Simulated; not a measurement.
# CuO2Br2Ca2, PBEsol with spin-orbit coupling: a self-consistent calculation at fixed positions

Program: an electronic-structure code (development build), plane waves with its own PAW datasets. The cell is a crystal's, with a point defect. It was generated, and needn't be a real material.

## Input

Lengths are in Å, energies in eV and positions fractional. Keys for the starting density, mixing and convergence are left out.

```yaml
crystal:
  lattice:
    - [-0.004089, 3.919675, 0.020292]
    - [3.977712, -0.004089, 0.003127]
    - [1.979846, 1.912591, -8.832253]
  atoms:
    - { symbol: Cu, position: [0.013278, 0.996764, 0.979399], spin: 1, spin_axis: [-0.00104, 0.99999, 0.00518] }
    - { symbol: O, position: [0.53875, 0.001469, 0.998121] }
    - { symbol: Br, position: [0.032732, 0.460461, 0.999869] }
    - { symbol: Ca, position: [0.374957, 0.426342, 0.177973] }
    - { symbol: Ca, position: [0.56034, 0.643825, 0.835168] }
    - { symbol: O, position: [0.1885, 0.157216, 0.654613] }
    - { symbol: Br, position: [0.814847, 0.827474, 0.321628] }
kpoints:
  mp_grid: { grid: [5, 5, 2], shift: [0.5, 0.0, 0.0] }
magnetization:
  noncollinear: true
  spin_orbit: true
scf:
  occupations: { method: gaussian, width: 0.0267 }
hamiltonian:
  pseudopotentials: { kind: paw_fr }
  xc: pbesol
total_charge: 1
basis:
  ecutwfc: 420
```

## Result

- Free energy: -16776.2216 eV per cell, -2396.6031 eV per atom (its zero depends on the PAW datasets)
- Energy extrapolated to zero smearing: -16776.2211 eV per cell
- Valence electrons: 64
- k-points at the start of the run: 50
- Spin: spinor wavefunctions
- Total spin moment of the cell: about (-0.4, 1.3, 0.2) μB

Electrons near each atom are the smooth valence density's integral over a sphere (radii in Å: Cu 1.40, O 0.95, Br 1.40, Ca 1.40). The spheres may overlap, only waves up to 11 Å⁻¹ are summed, and the values aren't ionic charges. The spin moments are the program's own, under a smooth weight round each atom that overlaps its neighbours', so an atom can show some of a neighbour's spin and they needn't add up to the total.

| Atom | Electrons | Spin moment (x, y, z), μB |
|---|---|---|
| Cu 1 | 19.93 | -0.01, 0.04, 0.01 |
| O 2 | 5.66 | 0.00, 0.01, 0.00 |
| Br 3 | 7.41 | 0.00, 0.01, 0.00 |
| Ca 4 | 8.66 | 0.00, 0.00, 0.00 |
| Ca 5 | 8.70 | 0.00, -0.01, 0.00 |
| O 6 | 5.14 | -0.37, 1.13, 0.19 |
| Br 7 | 6.00 | -0.01, 0.02, 0.00 |

Long-wave Fourier components of the smooth valence density, as its integral over the cell times exp(-iG·r), in electrons:

| h k l | d, Å | Re | Im |
|---|---|---|---|
| 0 0 1 | 8.844 | 32.7 | 1.11 |
| 0 0 2 | 4.422 | 13.3 | 3.78 |
| 0 1 0 | 3.882 | 11.6 | 1.13 |
| 0 1 1 | 3.880 | 9.29 | 5.96 |
| 1 0 0 | 3.835 | 7.39 | -4.07 |
| 1 0 1 | 3.818 | 8.63 | 0.18 |
| 0 1 -1 | 3.300 | 10.8 | -2.71 |
| 0 1 2 | 3.295 | 6.78 | 2.15 |
| 1 0 -1 | 3.280 | 6.41 | -1.62 |
| 1 0 2 | 3.249 | 5.58 | 1.99 |
| 0 0 3 | 2.948 | 16.2 | 8.78 |
| 1 -1 0 | 2.795 | 23.5 | 4.39 |
| 1 1 1 | 2.789 | 24.1 | 1.79 |
| 1 -1 -1 | 2.670 | 8.52 | 0.53 |

This state isn't known to be the ground state.
